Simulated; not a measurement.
# P24, r2SCAN: a self-consistent calculation at fixed positions

Program: an electronic-structure code (development build), plane waves with its own PAW datasets. The cell is disordered. It was generated, and needn't be a real material.

## Input

Lengths are in Å, energies in eV and positions fractional. Keys for the starting density, mixing and convergence are left out.

```yaml
crystal:
  lattice:
    - [7.69561, -0.212698, 0.252634]
    - [-0.334916, 7.330924, -1.493762]
    - [-0.991021, -1.355653, 7.566342]
  atoms:
    - { symbol: P, position: [0.963975, 0.949911, 0.671176] }
    - { symbol: P, position: [0.971728, 0.032711, 0.240898] }
    - { symbol: P, position: [0.182666, 0.707271, 0.726058] }
    - { symbol: P, position: [0.559197, 0.892247, 0.0947] }
    - { symbol: P, position: [0.741997, 0.493062, 0.081835] }
    - { symbol: P, position: [0.296343, 0.65852, 0.112543] }
    - { symbol: P, position: [0.075822, 0.76483, 0.355428] }
    - { symbol: P, position: [0.041303, 0.402113, 0.440424] }
    - { symbol: P, position: [0.979749, 0.681978, 0.971158] }
    - { symbol: P, position: [0.719385, 0.789085, 0.796464] }
    - { symbol: P, position: [0.802724, 0.427574, 0.666326] }
    - { symbol: P, position: [0.79207, 0.62057, 0.445751] }
    - { symbol: P, position: [0.709689, 0.243057, 0.292823] }
    - { symbol: P, position: [0.709249, 0.942723, 0.423914] }
    - { symbol: P, position: [0.101737, 0.342075, 0.889887] }
    - { symbol: P, position: [0.496559, 0.539672, 0.850229] }
    - { symbol: P, position: [0.166303, 0.04838, 0.985018] }
    - { symbol: P, position: [0.375259, 0.151776, 0.295526] }
    - { symbol: P, position: [0.181377, 0.152422, 0.555951] }
    - { symbol: P, position: [0.445204, 0.978587, 0.812738] }
    - { symbol: P, position: [0.848344, 0.151412, 0.98055] }
    - { symbol: P, position: [0.522114, 0.192007, 0.62532] }
    - { symbol: P, position: [0.421217, 0.327693, 0.046533] }
    - { symbol: P, position: [0.401229, 0.734563, 0.46611] }
kpoints:
  mp_grid: { grid: [3, 3, 3], shift: [0.5, 0.5, 0.0] }
magnetization:
  spin_polarized: false
scf:
  occupations: { method: fermi_dirac }
  lower_state_search: "off"
hamiltonian:
  pseudopotentials: { kind: paw }
  xc: r2scan
basis:
  ecutwfc: 500
```

## Result

- Free energy: -18199.6051 eV per cell, -758.3169 eV per atom (its zero depends on the PAW datasets)
- Energy extrapolated to zero smearing: -18199.4028 eV per cell
- Valence electrons: 120
- k-points at the start of the run: 14
- Spin: not polarised

Electrons near each atom are the smooth valence density's integral over a sphere (radii in Å: P 1.39). The spheres may overlap, only waves up to 11 Å⁻¹ are summed, and the values aren't ionic charges.

| Atom | Electrons |
|---|---|
| P 1 | 4.46 |
| P 2 | 4.37 |
| P 3 | 4.24 |
| P 4 | 4.38 |
| P 5 | 4.25 |
| P 6 | 4.33 |
| P 7 | 4.30 |
| P 8 | 4.27 |
| P 9 | 4.35 |
| P 10 | 4.38 |
| P 11 | 4.29 |
| P 12 | 4.39 |
| P 13 | 4.36 |
| P 14 | 4.28 |
| P 15 | 4.28 |
| P 16 | 4.32 |
| P 17 | 4.42 |
| P 18 | 4.28 |
| P 19 | 4.31 |
| P 20 | 4.37 |
| P 21 | 4.34 |
| P 22 | 4.30 |
| P 23 | 4.28 |
| P 24 | 4.11 |

Long-wave Fourier components of the smooth valence density, as its integral over the cell times exp(-iG·r), in electrons:

| h k l | d, Å | Re | Im |
|---|---|---|---|
| 1 0 0 | 7.616 | 3.38 | 2.49 |
| 0 0 1 | 7.171 | 3.27 | 1.78 |
| 0 1 0 | 6.936 | 5.32 | 1.49 |
| 0 1 -1 | 6.280 | 0.32 | 1.37 |
| 1 0 -1 | 5.590 | -4.83 | -2.47 |
| 1 -1 0 | 5.463 | -0.95 | -4.04 |
| 1 0 1 | 4.916 | -1.83 | -2.16 |
| 1 1 -1 | 4.855 | 1.20 | 2.77 |
| 1 1 0 | 4.848 | -0.78 | -1.23 |
| 1 -1 1 | 4.836 | 3.39 | 4.86 |
| 0 1 1 | 4.260 | -4.47 | -2.62 |
| 1 -1 -1 | 3.980 | 2.62 | -0.20 |
| 0 1 -2 | 3.812 | -1.60 | -0.91 |
| 2 0 0 | 3.808 | 1.55 | 0.21 |

This state isn't known to be the ground state.
